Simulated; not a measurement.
# In2TlP4, LDA with spin-orbit coupling: a self-consistent calculation at fixed positions

Program: an electronic-structure code (development build), plane waves with its own PAW datasets. The cell is a known structure type with other elements put in, at an estimated volume. It was generated, and needn't be a real material.

## Input

Lengths are in Å, energies in eV and positions fractional. Keys for the starting density, mixing and convergence are left out.

```yaml
crystal:
  lattice:
    - [0.0, 5.612906, 0.0]
    - [5.612906, 0.0, 0.0]
    - [2.806453, 2.806453, -5.611999]
  atoms:
    - { symbol: In, position: [0.75, 0.25, 0.5] }
    - { symbol: Tl, position: [0.0, 0.0, 0.0] }
    - { symbol: P, position: [0.365, 0.405, 0.73] }
    - { symbol: P, position: [0.595, 0.095, 0.27] }
    - { symbol: P, position: [0.905, 0.865, 0.73] }
    - { symbol: P, position: [0.135, 0.635, 0.27] }
    - { symbol: In, position: [0.5, 0.5, 0.0] }
kpoints:
  mp_grid: { grid: [4, 4, 3], shift: [0.0, 0.0, 0.5] }
magnetization:
  noncollinear: true
  spin_orbit: true
scf:
  occupations: { method: cold, width: 0.1002 }
hamiltonian:
  pseudopotentials: { kind: paw_fr }
  xc: lda
basis:
  ecutwfc: 420
```

## Result

- Free energy: -24999.6164 eV per cell, -3571.3738 eV per atom (its zero depends on the PAW datasets)
- Energy extrapolated to zero smearing: -24999.6153 eV per cell
- Valence electrons: 59
- k-points at the start of the run: 26
- Spin: spinor wavefunctions, with every site's spin moment under 0.01 μB

Electrons near each atom are the smooth valence density's integral over a sphere (radii in Å: In 1.40, Tl 1.40, P 1.39). The spheres may overlap, only waves up to 11 Å⁻¹ are summed, and the values aren't ionic charges.

| Atom | Electrons |
|---|---|
| In 1 | 11.69 |
| Tl 2 | 11.57 |
| P 3 | 4.36 |
| P 4 | 4.36 |
| P 5 | 4.36 |
| P 6 | 4.36 |
| In 7 | 11.69 |

Long-wave Fourier components of the smooth valence density, as its integral over the cell times exp(-iG·r), in electrons:

| h k l | d, Å | Re | Im |
|---|---|---|---|
| 0 0 1 | 5.612 | 8.67 | 0.00 |
| 0 1 0 | 5.020 | -0.29 | -9.03 |
| 0 1 1 | 5.020 | -0.29 | 9.03 |
| 1 0 0 | 5.020 | -0.30 | 9.03 |
| 1 0 1 | 5.020 | -0.30 | -9.03 |
| 1 1 1 | 3.969 | 8.58 | 0.00 |
| 1 -1 0 | 3.969 | 8.58 | 0.00 |
| 1 1 0 | 3.240 | 23.5 | 7.99 |
| 1 1 2 | 3.240 | 23.5 | -7.98 |
| 1 -1 1 | 3.240 | 23.5 | 7.99 |
| 1 -1 -1 | 3.240 | 23.5 | -7.99 |
| 0 1 2 | 3.113 | -0.63 | -8.29 |
| 0 1 -1 | 3.113 | -0.63 | 8.29 |
| 1 0 2 | 3.113 | -0.63 | 8.29 |

This state isn't known to be the ground state.
